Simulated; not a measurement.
# Ni4Zn4, PBE: a self-consistent calculation at fixed positions

Program: an electronic-structure code (development build), plane waves with its own PAW datasets. The cell is a known structure type with other elements put in, at an estimated volume. It was generated, and needn't be a real material.

## Input

Lengths are in Å, energies in eV and positions fractional. Keys for the starting density, mixing and convergence are left out.

```yaml
crystal:
  lattice:
    - [6.128464, 0.0, 0.0]
    - [0.0, 3.619378, 0.0]
    - [0.0, 0.0, 4.747155]
  atoms:
    - { symbol: Ni, position: [0.027, 0.25, 0.615] }
    - { symbol: Ni, position: [0.473, 0.75, 0.115] }
    - { symbol: Ni, position: [0.527, 0.25, 0.885] }
    - { symbol: Ni, position: [0.973, 0.75, 0.385] }
    - { symbol: Zn, position: [0.181, 0.25, 0.128] }
    - { symbol: Zn, position: [0.319, 0.75, 0.628] }
    - { symbol: Zn, position: [0.681, 0.25, 0.372] }
    - { symbol: Zn, position: [0.819, 0.75, 0.872] }
kpoints:
  mp_grid: { grid: [3, 5, 4], shift: [0.0, 0.5, 0.0] }
magnetization:
  spin_polarized: false
scf:
  occupations: { method: fermi_dirac }
  lower_state_search: "off"
hamiltonian:
  pseudopotentials: { kind: paw }
  xc: pbe
basis:
  ecutwfc: 420
```

## Result

- Free energy: -36634.3953 eV per cell, -4579.2994 eV per atom (its zero depends on the PAW datasets)
- Energy extrapolated to zero smearing: -36634.3426 eV per cell
- Valence electrons: 120
- k-points at the start of the run: 18
- Spin: not polarised

Electrons near each atom are the smooth valence density's integral over a sphere (radii in Å: Ni 1.38, Zn 1.40). The spheres may overlap, only waves up to 11 Å⁻¹ are summed, and the values aren't ionic charges.

| Atom | Electrons |
|---|---|
| Ni 1 | 18.15 |
| Ni 2 | 18.15 |
| Ni 3 | 18.15 |
| Ni 4 | 18.15 |
| Zn 5 | 11.52 |
| Zn 6 | 11.52 |
| Zn 7 | 11.52 |
| Zn 8 | 11.52 |

Long-wave Fourier components of the smooth valence density, as its integral over the cell times exp(-iG·r), in electrons:

| h k l | d, Å | Re | Im |
|---|---|---|---|
| 1 0 1 | 3.753 | -33.3 | 0.00 |
| 1 0 -1 | 3.753 | -33.3 | 0.00 |
| 2 0 0 | 3.064 | 29.8 | 0.00 |
| 0 1 1 | 2.878 | 11.5 | 0.00 |
| 0 1 -1 | 2.878 | -11.5 | 0.00 |
| 1 1 1 | 2.605 | -13.1 | 0.00 |
| 1 1 -1 | 2.605 | -13.1 | 0.00 |
| 1 -1 1 | 2.605 | 13.1 | 0.00 |
| 1 -1 -1 | 2.605 | 13.1 | 0.00 |
| 2 0 1 | 2.575 | -5.92 | 0.00 |
| 2 0 -1 | 2.575 | 5.92 | 0.00 |
| 0 0 2 | 2.374 | 5.01 | 0.00 |
| 2 1 0 | 2.339 | -37.4 | 0.00 |
| 2 -1 0 | 2.339 | 37.4 | 0.00 |

This state isn't known to be the ground state.
